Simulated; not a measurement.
# La3Cd3Pd3, r2SCAN +U: a self-consistent calculation at fixed positions

Program: an electronic-structure code (development build), plane waves with its own PAW datasets. The cell is a crystal's, with a point defect. It was generated, and needn't be a real material.

## Input

Lengths are in Å, energies in eV and positions fractional. Keys for the starting density, mixing and convergence are left out.

```yaml
crystal:
  lattice:
    - [7.796795, -0.079759, -0.078328]
    - [-3.967471, 6.692063, 0.04957]
    - [-0.040064, 0.006146, 3.941505]
  atoms:
    - { symbol: La, position: [0.583874, 0.988886, 0.498551] }
    - { symbol: La, position: [0.412869, 0.41072, 0.497582] }
    - { symbol: Cd, position: [0.001824, 0.584136, 0.499528] }
    - { symbol: Pd, position: [0.995021, 0.000737, 0.487807] }
    - { symbol: Cd, position: [0.235333, 0.995291, 0.016694] }
    - { symbol: Cd, position: [0.750703, 0.76018, 0.013395] }
    - { symbol: La, position: [0.999265, 0.240126, 0.013443] }
    - { symbol: Pd, position: [0.329691, 0.667296, 0.995097] }
    - { symbol: Pd, position: [0.66438, 0.327956, 0.005856] }
kpoints:
  mp_grid: { grid: [3, 3, 5], shift: [0.5, 0.0, 0.5] }
magnetization:
  spin_polarized: false
scf:
  occupations: { method: cold, width: 0.0281 }
  lower_state_search: "off"
hamiltonian:
  pseudopotentials: { kind: paw }
  xc: r2scan
  hubbard:
    projectors: all-electron-ortho-atomic
    sites: [{ species: Pd, l: d, u_eff: 3.19 }]
basis:
  ecutwfc: 500
```

## Result

- Free energy: -64557.3252 eV per cell, -7173.0361 eV per atom (its zero depends on the PAW datasets)
- Energy extrapolated to zero smearing: -64557.3251 eV per cell
- Valence electrons: 147
- k-points at the start of the run: 23
- Spin: not polarised

Electrons near each atom are the smooth valence density's integral over a sphere (radii in Å: La 1.40, Cd 1.40, Pd 1.40). The spheres may overlap, only waves up to 11 Å⁻¹ are summed, and the values aren't ionic charges.

| Atom | Electrons |
|---|---|
| La 1 | 8.26 |
| La 2 | 8.24 |
| Cd 3 | 18.67 |
| Pd 4 | 17.67 |
| Cd 5 | 18.86 |
| Cd 6 | 18.90 |
| La 7 | 8.48 |
| Pd 8 | 17.44 |
| Pd 9 | 17.39 |

Eigenvalues of the Hubbard occupation matrices (for one spin):

- Pd 4 4d: 0.94 0.94 0.94 0.95 0.96
- Pd 8 4d: 0.94 0.94 0.95 0.96 0.96
- Pd 9 4d: 0.93 0.94 0.95 0.96 0.96

Long-wave Fourier components of the smooth valence density, as the integral over the cell of the density times exp(-iG·r), in electrons:

| h k l | d, Å | Re | Im |
|---|---|---|---|
| 1 -1 0 | 6.786 | 4.84 | -12.2 |
| 1 0 0 | 6.665 | 13.9 | -0.03 |
| 0 1 0 | 6.651 | 6.02 | 15.0 |
| 0 0 1 | 3.941 | 23.8 | -4.81 |
| 2 -1 0 | 3.897 | 9.57 | 4.87 |
| 1 -2 0 | 3.889 | 36.9 | -9.94 |
| 1 1 0 | 3.821 | 12.3 | -3.24 |
| 1 -1 -1 | 3.436 | 3.11 | -2.44 |
| 1 0 -1 | 3.416 | -26.2 | 1.15 |
| 0 1 1 | 3.395 | 2.43 | 2.32 |
| 2 -2 0 | 3.393 | 10.3 | 9.33 |
| 0 1 -1 | 3.386 | 2.27 | 7.39 |
| 1 -1 1 | 3.380 | -0.36 | -7.01 |
| 1 0 1 | 3.369 | -25.2 | -1.70 |

This state isn't known to be the ground state.
